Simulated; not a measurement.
# LiN6B3Eu4, PBE: a self-consistent calculation at fixed positions

Program: an electronic-structure code (development build), plane waves with its own PAW datasets. The cell is strained, with displaced atoms. It was generated, and needn't be a real material.

## Input

Lengths are in Å, energies in eV and positions fractional. Keys for the starting density, mixing and convergence are left out.

```yaml
crystal:
  lattice:
    - [-3.50309, 3.557801, 3.71597]
    - [3.551524, -3.664921, 3.871525]
    - [3.651113, 3.812945, -3.823091]
  atoms:
    - { symbol: Li, position: [0.008193, 0.001045, 0.003239] }
    - { symbol: "N", position: [0.0137, 0.321584, 0.322982] }
    - { symbol: "N", position: [0.30777, 0.999997, 0.309823] }
    - { symbol: "N", position: [0.002536, 0.682882, 0.686002] }
    - { symbol: "N", position: [0.676548, 0.004366, 0.675653] }
    - { symbol: "N", position: [0.315218, 0.310367, 0.011143] }
    - { symbol: "N", position: [0.688678, 0.677928, 0.001221] }
    - { symbol: B, position: [0.001725, 0.507945, 0.502939] }
    - { symbol: B, position: [0.505985, 0.009743, 0.512502] }
    - { symbol: B, position: [0.506052, 0.50317, 0.002616] }
    - { symbol: Eu, position: [0.513849, 0.507351, 0.50836] }
    - { symbol: Eu, position: [0.499727, 0.009885, 3.7e-05] }
    - { symbol: Eu, position: [0.005635, 0.998872, 0.495117] }
    - { symbol: Eu, position: [0.998694, 0.505006, 0.999932] }
kpoints:
  mp_grid: { grid: [4, 4, 4], shift: [0.0, 0.5, 0.0] }
magnetization:
  spin_polarized: false
scf:
  occupations: { method: fermi_dirac }
  lower_state_search: "off"
hamiltonian:
  pseudopotentials: { kind: paw }
  xc: pbe
basis:
  ecutwfc: 420
```

## Result

- Free energy: -38029.9086 eV per cell, -2716.4220 eV per atom (its zero depends on the PAW datasets)
- Energy extrapolated to zero smearing: -38028.2637 eV per cell
- Valence electrons: 110
- k-points at the start of the run: 32
- Spin: not polarised

Electrons near each atom are the smooth valence density's integral over a sphere (radii in Å: Li 1.40, N 1.02, B 1.15, Eu 1.40). The spheres may overlap, only waves up to 11 Å⁻¹ are summed, and the values aren't ionic charges.

| Atom | Electrons |
|---|---|
| Li 1 | 2.89 |
| N 2 | 5.04 |
| N 3 | 4.97 |
| N 4 | 5.15 |
| N 5 | 5.19 |
| N 6 | 4.92 |
| N 7 | 5.06 |
| B 8 | 4.56 |
| B 9 | 4.45 |
| B 10 | 3.89 |
| Eu 11 | 14.78 |
| Eu 12 | 14.78 |
| Eu 13 | 14.77 |
| Eu 14 | 14.79 |

Long-wave Fourier components of the smooth valence density, as its integral over the cell times exp(-iG·r), in electrons:

| h k l | d, Å | Re | Im |
|---|---|---|---|
| 0 1 -1 | 5.362 | 2.11 | 0.03 |
| 0 1 0 | 5.258 | 1.82 | 0.08 |
| 0 0 1 | 5.256 | 1.82 | -0.01 |
| 1 0 0 | 5.208 | 2.23 | 0.19 |
| 1 0 -1 | 5.185 | 2.61 | 0.59 |
| 1 -1 0 | 5.045 | 2.00 | -3.37 |
| 1 1 -1 | 3.792 | -28.4 | 1.57 |
| 1 -1 1 | 3.682 | -27.5 | -2.04 |
| 1 -1 -1 | 3.599 | -27.2 | -0.15 |
| 1 1 -2 | 3.091 | -10.6 | -0.83 |
| 0 2 -1 | 3.076 | -10.7 | -1.54 |
| 0 1 -2 | 3.074 | -9.61 | -1.10 |
| 1 1 0 | 3.060 | -10.5 | -0.74 |
| 1 0 1 | 3.030 | -10.4 | -1.48 |

This state isn't known to be the ground state.
